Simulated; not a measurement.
# Na2S4Sb2, PBE: a self-consistent calculation at fixed positions

Program: an electronic-structure code (development build), plane waves with its own PAW datasets. The cell is strained, with displaced atoms. It was generated, and needn't be a real material. It carries a charge of -1 e.

## Input

Lengths are in Å, energies in eV and positions fractional. Keys for the starting density, mixing and convergence are left out.

```yaml
crystal:
  lattice:
    - [5.827858, 0.030166, 0.053428]
    - [0.023031, 5.861885, 0.008317]
    - [-2.682577, -2.749026, 5.651856]
  atoms:
    - { symbol: Na, position: [0.355952, 0.628557, 0.745741] }
    - { symbol: Na, position: [0.633326, 0.373081, 0.251414] }
    - { symbol: S, position: [0.32289, 0.122299, 0.736328] }
    - { symbol: S, position: [0.684318, 0.88206, 0.263591] }
    - { symbol: Sb, position: [0.091821, 0.891177, 0.236703] }
    - { symbol: Sb, position: [0.893714, 0.103174, 0.75743] }
    - { symbol: S, position: [0.14285, 0.296141, 0.241057] }
    - { symbol: S, position: [0.86261, 0.70247, 0.765307] }
kpoints:
  mp_grid: { grid: [4, 4, 3], shift: [0.5, 0.5, 0.0] }
magnetization:
  spin_polarized: false
scf:
  occupations: { method: methfessel_paxton, width: 0.0745 }
  lower_state_search: "off"
hamiltonian:
  pseudopotentials: { kind: paw }
  xc: pbe
total_charge: -1
basis:
  ecutwfc: 420
```

## Result

- Free energy: -19548.1324 eV per cell, -2443.5165 eV per atom (its zero depends on the PAW datasets)
- Energy extrapolated to zero smearing: -19548.1322 eV per cell
- Valence electrons: 73
- k-points at the start of the run: 24
- Spin: not polarised

Electrons near each atom are the smooth valence density's integral over a sphere (radii in Å: Na 1.40, S 1.32, Sb 1.40). The spheres may overlap, only waves up to 11 Å⁻¹ are summed, and the values aren't ionic charges.

| Atom | Electrons |
|---|---|
| Na 1 | 8.26 |
| Na 2 | 8.26 |
| S 3 | 5.32 |
| S 4 | 5.37 |
| Sb 5 | 13.14 |
| Sb 6 | 13.10 |
| S 7 | 5.42 |
| S 8 | 5.43 |

Long-wave Fourier components of the smooth valence density, as the integral over the cell of the density times exp(-iG·r), in electrons:

| h k l | d, Å | Re | Im |
|---|---|---|---|
| 0 0 1 | 5.680 | 1.25 | 0.04 |
| 1 0 0 | 5.292 | 11.6 | 0.51 |
| 0 1 0 | 5.284 | 12.4 | 0.26 |
| 0 1 -1 | 5.132 | -0.58 | 0.13 |
| 1 0 -1 | 5.074 | 3.02 | 0.34 |
| 1 1 -1 | 4.144 | 1.39 | 0.14 |
| 1 -1 0 | 4.114 | 11.3 | -0.02 |
| 1 1 0 | 3.451 | 21.3 | 1.93 |
| 1 -1 1 | 3.350 | -20.5 | -1.76 |
| 1 -1 -1 | 3.314 | 21.4 | 0.64 |
| 1 1 -2 | 3.253 | -20.7 | -0.70 |
| 1 0 1 | 3.252 | 2.04 | -0.15 |
| 0 1 1 | 3.233 | 0.69 | 0.46 |
| 0 1 -2 | 3.130 | -7.66 | 0.24 |

This state isn't known to be the ground state.
